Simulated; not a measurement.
# Fe5Y, a composed functional: a self-consistent calculation at fixed positions

Program: an electronic-structure code (development build), plane waves with its own PAW datasets. The cell is strained, with displaced atoms. It was generated, and needn't be a real material.

## Input

Lengths are in Å, energies in eV and positions fractional. Keys for the starting density, mixing and convergence are left out.

```yaml
crystal:
  lattice:
    - [2.559544, 4.390567, -0.047724]
    - [-2.33434, 4.260546, 0.026005]
    - [-0.061466, -0.010454, 3.937354]
  atoms:
    - { symbol: Fe, position: [0.507771, 0.505042, 0.50378] }
    - { symbol: Fe, position: [0.487269, 0.00146, 0.497621] }
    - { symbol: Fe, position: [0.017919, 0.481931, 0.505082] }
    - { symbol: "Y", position: [0.999967, 0.998709, 0.019497] }
    - { symbol: Fe, position: [0.324653, 0.346737, 0.041636] }
    - { symbol: Fe, position: [0.655265, 0.692854, 0.014499] }
kpoints:
  mp_grid: { grid: [4, 4, 5], shift: [0.0, 0.5, 0.0] }
magnetization:
  spin_polarized: false
scf:
  occupations: { method: fermi_dirac }
  lower_state_search: "off"
hamiltonian:
  pseudopotentials: { kind: paw }
  xc: { exchange: r2scan, correlation: pbe }
basis:
  ecutwfc: 500
```

## Result

- Free energy: -26280.9524 eV per cell, -4380.1587 eV per atom (its zero depends on the PAW datasets)
- Energy extrapolated to zero smearing: -26280.7163 eV per cell
- Valence electrons: 91
- k-points at the start of the run: 40
- Spin: not polarised

Electrons near each atom are the smooth valence density's integral over a sphere (radii in Å: Fe 1.40, Y 1.40). The spheres may overlap, only waves up to 11 Å⁻¹ are summed, and the values aren't ionic charges.

| Atom | Electrons |
|---|---|
| Fe 1 | 16.03 |
| Fe 2 | 16.20 |
| Fe 3 | 16.04 |
| Y 4 | 8.98 |
| Fe 5 | 16.11 |
| Fe 6 | 16.03 |

Long-wave Fourier components of the smooth valence density, as its integral over the cell times exp(-iG·r), in electrons:

| h k l | d, Å | Re | Im |
|---|---|---|---|
| 1 0 0 | 4.353 | -19.8 | -2.80 |
| 1 1 0 | 4.321 | -20.3 | -1.12 |
| 0 1 0 | 4.162 | -18.3 | 0.39 |
| 0 0 1 | 3.936 | -6.67 | -4.90 |
| 1 0 -1 | 2.963 | 6.99 | -0.33 |
| 1 1 -1 | 2.916 | 2.90 | 0.75 |
| 1 1 1 | 2.904 | 6.38 | 3.63 |
| 0 1 1 | 2.894 | 4.62 | 3.26 |
| 1 0 1 | 2.878 | 3.29 | 2.74 |
| 0 1 -1 | 2.826 | 7.22 | 1.97 |
| 2 1 0 | 2.541 | 14.5 | 4.12 |
| 1 -1 0 | 2.444 | 13.8 | 4.90 |
| 1 2 0 | 2.427 | 13.4 | -1.94 |
| 2 0 0 | 2.176 | 21.3 | -2.59 |

This state isn't known to be the ground state.
